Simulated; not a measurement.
# Tl2La2, a composed functional: a self-consistent calculation at fixed positions

Program: an electronic-structure code (development build), plane waves with its own PAW datasets. The cell is strained, with displaced atoms. It was generated, and needn't be a real material.

## Input

Lengths are in Å, energies in eV and positions fractional. Keys for the starting density, mixing and convergence are left out.

```yaml
crystal:
  lattice:
    - [3.993972, -0.027237, -3.952053]
    - [-0.028393, 3.999827, -0.001156]
    - [3.934181, -0.029549, 3.892262]
  atoms:
    - { symbol: Tl, position: [0.02884, 0.485974, 0.521785] }
    - { symbol: Tl, position: [0.512853, 0.466981, 0.941955] }
    - { symbol: La, position: [0.066698, 0.945326, 0.965531] }
    - { symbol: La, position: [0.509399, 0.965092, 0.434846] }
kpoints:
  mp_grid: { grid: [2, 3, 2], shift: [0, 0, 0] }
magnetization:
  spin_polarized: false
scf:
  occupations: { method: fermi_dirac }
hamiltonian:
  pseudopotentials: { kind: paw }
  xc:
    exchange: pbe
    correlation: pbe
    exx: { coeff: 0.494, omega: 0.325 }
basis:
  ecutwfc: 420
```

## Result

The hybrid ran on the mesh above. Its free energy and density were then corrected to a 3×5×3 mesh, by adding the change that a PBE run showed between the two meshes.

- Free energy: -35422.1085 eV per cell, -8855.5271 eV per atom (its zero depends on the PAW datasets)
- Valence electrons: 48
- k-points at the start of the run: 8
- Spin: not polarised

Electrons near each atom are the smooth valence density's integral over a sphere (radii in Å: Tl 1.40, La 1.40). The spheres may overlap, only waves up to 11 Å⁻¹ are summed, and the values aren't ionic charges.

| Atom | Electrons |
|---|---|
| Tl 1 | 11.41 |
| Tl 2 | 11.41 |
| La 3 | 8.16 |
| La 4 | 8.12 |

Long-wave Fourier components of the smooth valence density, as its integral over the cell times exp(-iG·r), in electrons:

| h k l | d, Å | Re | Im |
|---|---|---|---|
| 1 0 0 | 5.618 | -0.78 | -3.80 |
| 0 0 1 | 5.534 | -0.13 | 3.83 |
| 0 1 0 | 3.999 | -6.51 | 0.63 |
| 1 0 1 | 3.963 | -5.95 | 1.12 |
| 1 0 -1 | 3.922 | -7.18 | -1.79 |
| 1 -1 0 | 3.273 | -1.14 | -2.01 |
| 0 1 -1 | 3.258 | -0.04 | 4.19 |
| 1 1 0 | 3.244 | 0.01 | 0.60 |
| 0 1 1 | 3.225 | 1.31 | -4.60 |
| 1 -1 1 | 2.836 | 18.9 | -3.44 |
| 2 0 0 | 2.809 | 18.0 | -6.26 |
| 1 1 -1 | 2.801 | 19.2 | -3.05 |
| 1 -1 -1 | 2.799 | 15.9 | -9.70 |
| 1 1 1 | 2.795 | 18.1 | 3.86 |

This state isn't known to be the ground state.
